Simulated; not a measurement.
# Rb2, PBE: a self-consistent calculation at fixed positions

Program: an electronic-structure code (development build), plane waves with its own PAW datasets. The cell is strained, with displaced atoms. It was generated, and needn't be a real material.

## Input

Lengths are in Å, energies in eV and positions fractional. Keys for the starting density, mixing and convergence are left out.

```yaml
crystal:
  lattice:
    - [-5.482439, 0.036904, 5.570809]
    - [2.717563, -2.690602, 2.743296]
    - [2.711529, 2.715436, 2.774166]
  atoms:
    - { symbol: Rb, position: [0.008843, 0.017776, 0.013747] }
    - { symbol: Rb, position: [0.472788, 0.518109, 0.477994] }
kpoints:
  mp_grid: { grid: [3, 4, 4], shift: [0.0, 0.5, 0.0] }
magnetization:
  spin_polarized: false
scf:
  occupations: { method: gaussian, width: 0.0512 }
  lower_state_search: "off"
hamiltonian:
  pseudopotentials: { kind: paw }
  xc: pbe
basis:
  ecutwfc: 420
```

## Result

- Free energy: -6534.6557 eV per cell, -3267.3279 eV per atom (its zero depends on the PAW datasets)
- Energy extrapolated to zero smearing: -6534.6540 eV per cell
- Valence electrons: 18
- k-points at the start of the run: 24
- Spin: not polarised

Electrons near each atom are the smooth valence density's integral over a sphere (radii in Å: Rb 1.40). The spheres may overlap, only waves up to 11 Å⁻¹ are summed, and the values aren't ionic charges.

| Atom | Electrons |
|---|---|
| Rb 1 | 7.43 |
| Rb 2 | 7.43 |

Long-wave Fourier components of the smooth valence density, as its integral over the cell times exp(-iG·r), in electrons:

| h k l | d, Å | Re | Im |
|---|---|---|---|
| 1 0 0 | 7.815 | 0.10 | -1.75 |
| 0 0 1 | 4.445 | 0.03 | -1.33 |
| 2 0 0 | 3.907 | 10.5 | 1.21 |
| 1 0 1 | 3.892 | 10.5 | 0.88 |
| 0 1 1 | 3.870 | 10.6 | -0.93 |
| 1 1 0 | 3.849 | 10.6 | -0.58 |
| 1 -1 0 | 3.844 | 10.5 | 1.80 |
| 1 0 -1 | 3.836 | 10.7 | 0.34 |
| 1 1 1 | 3.490 | -0.06 | -2.18 |
| 2 0 1 | 2.960 | 0.38 | -2.70 |
| 2 1 0 | 2.929 | 0.00 | -1.80 |
| 2 -1 0 | 2.925 | 0.41 | -1.77 |
| 2 0 -1 | 2.910 | 0.08 | -0.91 |
| 2 1 1 | 2.772 | 7.08 | 0.20 |

This state isn't known to be the ground state.
